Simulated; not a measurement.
# KIr4O8, a composed functional: a self-consistent calculation at fixed positions

Program: an electronic-structure code (development build), plane waves with its own PAW datasets. The cell is strained, with displaced atoms. It was generated, and needn't be a real material.

## Input

Lengths are in Å, energies in eV and positions fractional. Keys for the starting density, mixing and convergence are left out.

```yaml
crystal:
  lattice:
    - [-0.057391, 0.065758, 3.212654]
    - [5.0773, -5.103947, 1.409865]
    - [5.137943, 5.107199, -1.592979]
  atoms:
    - { symbol: K, position: [0.496672, 0.995461, 0.006627] }
    - { symbol: Ir, position: [0.177204, 0.180867, 0.519304] }
    - { symbol: Ir, position: [0.359153, 0.486657, 0.190088] }
    - { symbol: Ir, position: [0.827579, 0.813837, 0.479094] }
    - { symbol: Ir, position: [0.65534, 0.512908, 0.813927] }
    - { symbol: O, position: [0.553365, 0.293786, 0.390922] }
    - { symbol: O, position: [0.849996, 0.601503, 0.296142] }
    - { symbol: O, position: [0.462303, 0.708811, 0.615627] }
    - { symbol: O, position: [0.178042, 0.370107, 0.712088] }
    - { symbol: O, position: [0.803205, 0.051258, 0.642104] }
    - { symbol: O, position: [0.838039, 0.357582, 0.069441] }
    - { symbol: O, position: [0.190966, 0.955814, 0.354271] }
    - { symbol: O, position: [0.151056, 0.647202, 0.956525] }
kpoints:
  mp_grid: { grid: [6, 3, 3], shift: [0.0, 0.0, 0.5] }
magnetization:
  spin_polarized: false
scf:
  occupations: { method: fermi_dirac, width: 0.112 }
  lower_state_search: "off"
hamiltonian:
  pseudopotentials: { kind: paw }
  xc: { exchange: r2scan, correlation: pbesol }
basis:
  ecutwfc: 500
```

## Result

- Free energy: -53945.4811 eV per cell, -4149.6524 eV per atom (its zero depends on the PAW datasets)
- Energy extrapolated to zero smearing: -53945.3267 eV per cell
- Valence electrons: 125
- k-points at the start of the run: 28
- Spin: not polarised

Electrons near each atom are the smooth valence density's integral over a sphere (radii in Å: K 1.40, Ir 1.40, O 0.95). The spheres may overlap, only waves up to 11 Å⁻¹ are summed, and the values aren't ionic charges.

| Atom | Electrons |
|---|---|
| K 1 | 7.80 |
| Ir 2 | 16.36 |
| Ir 3 | 16.39 |
| Ir 4 | 16.16 |
| Ir 5 | 16.03 |
| O 6 | 5.75 |
| O 7 | 5.80 |
| O 8 | 5.74 |
| O 9 | 5.76 |
| O 10 | 5.72 |
| O 11 | 5.71 |
| O 12 | 5.72 |
| O 13 | 5.68 |

Long-wave Fourier components of the smooth valence density, as its integral over the cell times exp(-iG·r), in electrons:

| h k l | d, Å | Re | Im |
|---|---|---|---|
| 0 0 1 | 7.247 | -18.9 | -1.30 |
| 0 1 0 | 7.235 | -17.8 | -0.48 |
| 0 1 -1 | 5.135 | -23.6 | -0.13 |
| 0 1 1 | 5.105 | -22.0 | 1.47 |
| 0 0 2 | 3.624 | 9.73 | -0.72 |
| 0 2 0 | 3.617 | 11.3 | -0.03 |
| 0 1 -2 | 3.248 | 35.2 | 2.15 |
| 0 2 -1 | 3.244 | 19.2 | 2.87 |
| 0 1 2 | 3.232 | 19.8 | 0.76 |
| 0 2 1 | 3.229 | 32.5 | -1.20 |
| 1 0 0 | 3.099 | -3.92 | 0.56 |
| 1 0 -1 | 3.093 | -2.99 | 0.23 |
| 1 1 0 | 3.031 | -2.55 | -0.97 |
| 1 1 -1 | 3.028 | -2.04 | 0.83 |

This state isn't known to be the ground state.
